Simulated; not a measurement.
# Hf2V4, PBEsol: a self-consistent calculation at fixed positions

Program: an electronic-structure code (development build), plane waves with its own PAW datasets. The cell is strained, with displaced atoms. It was generated, and needn't be a real material.

## Input

Lengths are in Å, energies in eV and positions fractional. Keys for the starting density, mixing and convergence are left out.

```yaml
crystal:
  lattice:
    - [0.048465, 3.722918, 3.731397]
    - [3.633368, 0.091782, 3.68808]
    - [3.648819, 3.695051, 0.076332]
  atoms:
    - { symbol: Hf, position: [0.976775, 0.969652, 0.019903] }
    - { symbol: Hf, position: [0.309436, 0.267111, 0.200672] }
    - { symbol: V, position: [0.592018, 0.629631, 0.690089] }
    - { symbol: V, position: [0.107514, 0.665151, 0.605705] }
    - { symbol: V, position: [0.659957, 0.68575, 0.058866] }
    - { symbol: V, position: [0.642854, 0.146748, 0.616597] }
kpoints:
  mp_grid: { grid: [4, 4, 4], shift: [0.0, 0.0, 0.5] }
magnetization:
  spin_polarized: false
scf:
  occupations: { method: fermi_dirac, width: 0.0747 }
  lower_state_search: "off"
hamiltonian:
  pseudopotentials: { kind: paw }
  xc: pbesol
basis:
  ecutwfc: 420
```

## Result

- Free energy: -42735.5507 eV per cell, -7122.5918 eV per atom (its zero depends on the PAW datasets)
- Energy extrapolated to zero smearing: -42735.4614 eV per cell
- Valence electrons: 104
- k-points at the start of the run: 32
- Spin: not polarised

Electrons near each atom are the smooth valence density's integral over a sphere (radii in Å: Hf 1.40, V 1.40). The spheres may overlap, only waves up to 11 Å⁻¹ are summed, and the values aren't ionic charges.

| Atom | Electrons |
|---|---|
| Hf 1 | 24.18 |
| Hf 2 | 24.18 |
| V 3 | 12.61 |
| V 4 | 12.53 |
| V 5 | 12.78 |
| V 6 | 12.57 |

Long-wave Fourier components of the smooth valence density, as its integral over the cell times exp(-iG·r), in electrons:

| h k l | d, Å | Re | Im |
|---|---|---|---|
| 1 1 1 | 4.298 | 8.33 | 11.9 |
| 1 0 0 | 4.222 | 0.56 | -0.51 |
| 0 0 1 | 4.181 | 17.2 | -3.42 |
| 0 1 0 | 4.157 | 8.18 | 0.76 |
| 1 1 0 | 3.670 | 1.08 | 17.0 |
| 1 0 1 | 3.661 | -6.57 | 1.44 |
| 0 1 1 | 3.616 | -4.49 | -1.68 |
| 2 1 1 | 2.635 | 27.5 | -8.42 |
| 1 1 2 | 2.595 | 32.6 | 5.87 |
| 1 2 1 | 2.587 | 28.6 | 0.11 |
| 1 0 -1 | 2.565 | 26.9 | 1.89 |
| 0 1 -1 | 2.551 | 30.1 | 5.21 |
| 1 -1 0 | 2.551 | 30.5 | -4.60 |
| 2 2 1 | 2.239 | 13.6 | -13.4 |

This state isn't known to be the ground state.
